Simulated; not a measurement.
# K2Cl6Pb, HSE06: a self-consistent calculation at fixed positions

Program: an electronic-structure code (development build), plane waves with its own PAW datasets. The cell is a known structure type with other elements put in, at an estimated volume. It was generated, and needn't be a real material.

## Input

Lengths are in Å, energies in eV and positions fractional. Keys for the starting density, mixing and convergence are left out.

```yaml
crystal:
  lattice:
    - [0.0, 5.109488, 5.109488]
    - [5.109488, 0.0, 5.109488]
    - [5.109488, 5.109488, 0.0]
  atoms:
    - { symbol: K, position: [0.25, 0.25, 0.25] }
    - { symbol: K, position: [0.75, 0.75, 0.75] }
    - { symbol: Cl, position: [0.7698, 0.2302, 0.2302] }
    - { symbol: Cl, position: [0.2302, 0.7698, 0.2302] }
    - { symbol: Cl, position: [0.2302, 0.7698, 0.7698] }
    - { symbol: Cl, position: [0.7698, 0.2302, 0.7698] }
    - { symbol: Cl, position: [0.2302, 0.2302, 0.7698] }
    - { symbol: Cl, position: [0.7698, 0.7698, 0.2302] }
    - { symbol: Pb, position: [0.0, 0.0, 0.0] }
kpoints:
  mp_grid: { grid: [2, 2, 2], shift: [0, 0, 0] }
magnetization:
  spin_polarized: false
scf:
  occupations: { method: fermi_dirac }
hamiltonian:
  pseudopotentials: { kind: paw }
  xc: hse06
basis:
  ecutwfc: 420
```

## Result

The hybrid ran on the mesh above. Its free energy and density were then corrected to a 3×3×3 mesh, by adding the change that a PBE run showed between the two meshes.

- Free energy: -21478.8235 eV per cell, -2386.5359 eV per atom (its zero depends on the PAW datasets)
- Valence electrons: 74
- k-points at the start of the run: 3
- Spin: not polarised

Electrons near each atom are the smooth valence density's integral over a sphere (radii in Å: K 1.40, Cl 1.28, Pb 1.40). The spheres may overlap, only waves up to 11 Å⁻¹ are summed, and the values aren't ionic charges.

| Atom | Electrons |
|---|---|
| K 1 | 7.77 |
| K 2 | 7.77 |
| Cl 3 | 6.31 |
| Cl 4 | 6.31 |
| Cl 5 | 6.31 |
| Cl 6 | 6.31 |
| Cl 7 | 6.31 |
| Cl 8 | 6.31 |
| Pb 9 | 12.44 |

Long-wave Fourier components of the smooth valence density, as its integral over the cell times exp(-iG·r), in electrons:

| h k l | d, Å | Re | Im |
|---|---|---|---|
| 0 0 1 | 5.900 | 15.8 | 0.00 |
| 0 1 0 | 5.900 | 15.8 | 0.00 |
| 1 0 0 | 5.900 | 15.8 | 0.00 |
| 1 1 1 | 5.900 | 15.8 | 0.00 |
| 0 1 1 | 5.109 | 8.35 | 0.00 |
| 1 0 1 | 5.109 | 8.35 | 0.00 |
| 1 1 0 | 5.109 | 8.35 | 0.00 |
| 0 1 -1 | 3.613 | 12.0 | 0.00 |
| 1 0 -1 | 3.613 | 12.0 | 0.00 |
| 1 1 2 | 3.613 | 12.0 | 0.00 |
| 1 -1 0 | 3.613 | 12.0 | 0.00 |
| 1 2 1 | 3.613 | 12.0 | 0.00 |
| 2 1 1 | 3.613 | 12.0 | 0.00 |
| 0 1 2 | 3.081 | 6.72 | 0.00 |

This state isn't known to be the ground state.
